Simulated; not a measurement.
# Nd2N2, r2SCAN +U: a self-consistent calculation at fixed positions

Program: an electronic-structure code (development build), plane waves with its own PAW datasets. The cell is a known structure type with other elements put in, at an estimated volume. It was generated, and needn't be a real material.

## Input

Lengths are in Å, energies in eV and positions fractional. Keys for the starting density, mixing and convergence are left out.

```yaml
crystal:
  lattice:
    - [2.49186, 2.49186, 4.98372]
    - [4.98372, 2.49186, 2.49186]
    - [2.49186, 4.98372, 2.49186]
  atoms:
    - { symbol: Nd, position: [0.25, 0.25, 0.25], spin: 3.0 }
    - { symbol: Nd, position: [0.75, 0.75, 0.75], spin: 3.0 }
    - { symbol: "N", position: [0.0, 0.0, 0.0] }
    - { symbol: "N", position: [0.5, 0.5, 0.5] }
kpoints:
  mp_grid: { grid: [6, 6, 6], shift: [0.5, 0.5, 0.5] }
magnetization:
  spin_polarized: true
scf:
  occupations: { method: fermi_dirac, width: 0.0106 }
hamiltonian:
  pseudopotentials: { kind: paw }
  xc: r2scan
  hubbard:
    projectors: all-electron-ortho-atomic
    sites: [{ species: Nd, l: f, u_eff: 6.76 }]
basis:
  ecutwfc: 500
```

## Result

- Free energy: -15465.3848 eV per cell, -3866.3462 eV per atom (its zero depends on the PAW datasets)
- Energy extrapolated to zero smearing: -15465.3848 eV per cell
- Valence electrons: 38
- k-points at the start of the run: 28
- Spin: collinear
- Total spin moment of the cell: about 6.0 μB

Electrons near each atom are the smooth valence density's integral over a sphere (radii in Å: Nd 1.40, N 1.02). The spheres may overlap, only waves up to 11 Å⁻¹ are summed, and the values aren't ionic charges. The spin moments are the program's own, from other spheres that don't overlap.

| Atom | Electrons | Spin moment, μB |
|---|---|---|
| Nd 1 | 11.63 | 2.94 |
| Nd 2 | 11.63 | 2.94 |
| N 3 | 4.89 | -0.11 |
| N 4 | 4.89 | -0.11 |

Long-wave Fourier components of the smooth valence density, as its integral over the cell times exp(-iG·r), in electrons:

| h k l | d, Å | Re | Im |
|---|---|---|---|
| 2 2 2 | 2.877 | -5.54 | 0.00 |
| 1 1 0 | 2.877 | -5.54 | 0.00 |
| 0 1 1 | 2.877 | -5.54 | 0.00 |
| 1 0 1 | 2.877 | -5.54 | 0.00 |
| 1 2 1 | 2.492 | 15.9 | 0.00 |
| 2 1 1 | 2.492 | 15.9 | 0.00 |
| 1 1 2 | 2.492 | 15.9 | 0.00 |
| 3 3 2 | 1.762 | 7.27 | 0.00 |
| 1 -1 0 | 1.762 | 7.26 | 0.00 |
| 2 3 3 | 1.762 | 7.27 | 0.00 |
| 3 2 3 | 1.762 | 7.27 | 0.00 |
| 0 1 -1 | 1.762 | 7.26 | 0.00 |
| 1 0 -1 | 1.762 | 7.26 | 0.00 |
| 0 2 0 | 1.503 | -0.08 | 0.00 |

This state isn't known to be the ground state. An open f shell has many self-consistent states, and a run often ends in a higher one.
